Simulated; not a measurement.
# Os2Ni4, PBE: a self-consistent calculation at fixed positions

Program: an electronic-structure code (development build), plane waves with its own PAW datasets. The cell is a known structure type with other elements put in, then strained and with its atoms displaced. It was generated, and needn't be a real material.

## Input

Lengths are in Å, energies in eV and positions fractional. Keys for the starting density, mixing and convergence are left out.

```yaml
crystal:
  lattice:
    - [0.018823, 3.355212, 3.291962]
    - [3.427994, -0.004241, 3.315025]
    - [3.33856, 3.288841, 0.085193]
  atoms:
    - { symbol: Os, position: [0.994991, 0.024024, 0.992504] }
    - { symbol: Os, position: [0.240882, 0.246454, 0.244908] }
    - { symbol: Ni, position: [0.609593, 0.628674, 0.624403] }
    - { symbol: Ni, position: [0.117513, 0.630881, 0.627669] }
    - { symbol: Ni, position: [0.628108, 0.630563, 0.13129] }
    - { symbol: Ni, position: [0.631086, 0.135219, 0.617793] }
kpoints:
  mp_grid: { grid: [5, 5, 5], shift: [0.5, 0.5, 0.5] }
magnetization:
  spin_polarized: false
scf:
  occupations: { method: fermi_dirac }
  lower_state_search: "off"
hamiltonian:
  pseudopotentials: { kind: paw }
  xc: pbe
basis:
  ecutwfc: 420
```

## Result

- Free energy: -46126.5776 eV per cell, -7687.7629 eV per atom (its zero depends on the PAW datasets)
- Energy extrapolated to zero smearing: -46126.4050 eV per cell
- Valence electrons: 104
- k-points at the start of the run: 63
- Spin: not polarised

Electrons near each atom are the smooth valence density's integral over a sphere (radii in Å: Os 1.40, Ni 1.38). The spheres may overlap, only waves up to 11 Å⁻¹ are summed, and the values aren't ionic charges.

| Atom | Electrons |
|---|---|
| Os 1 | 14.67 |
| Os 2 | 14.69 |
| Ni 3 | 18.11 |
| Ni 4 | 18.12 |
| Ni 5 | 18.17 |
| Ni 6 | 18.13 |

Long-wave Fourier components of the smooth valence density, as its integral over the cell times exp(-iG·r), in electrons:

| h k l | d, Å | Re | Im |
|---|---|---|---|
| 0 1 0 | 3.875 | -9.68 | 8.77 |
| 1 1 1 | 3.871 | -13.9 | -8.47 |
| 1 0 0 | 3.840 | -9.36 | 10.5 |
| 0 0 1 | 3.739 | -10.6 | 9.91 |
| 0 1 1 | 3.372 | 0.26 | -1.62 |
| 1 0 1 | 3.323 | 1.96 | -0.06 |
| 1 1 0 | 3.259 | 1.54 | -1.98 |
| 1 -1 0 | 2.393 | 13.4 | 1.78 |
| 1 2 1 | 2.383 | 13.3 | -1.85 |
| 2 1 1 | 2.350 | 13.2 | -4.15 |
| 1 1 2 | 2.342 | 13.3 | 0.98 |
| 1 0 -1 | 2.306 | 12.8 | -0.81 |
| 0 1 -1 | 2.305 | 12.8 | -0.65 |
| 0 2 1 | 2.052 | 20.5 | 18.2 |

This state isn't known to be the ground state.
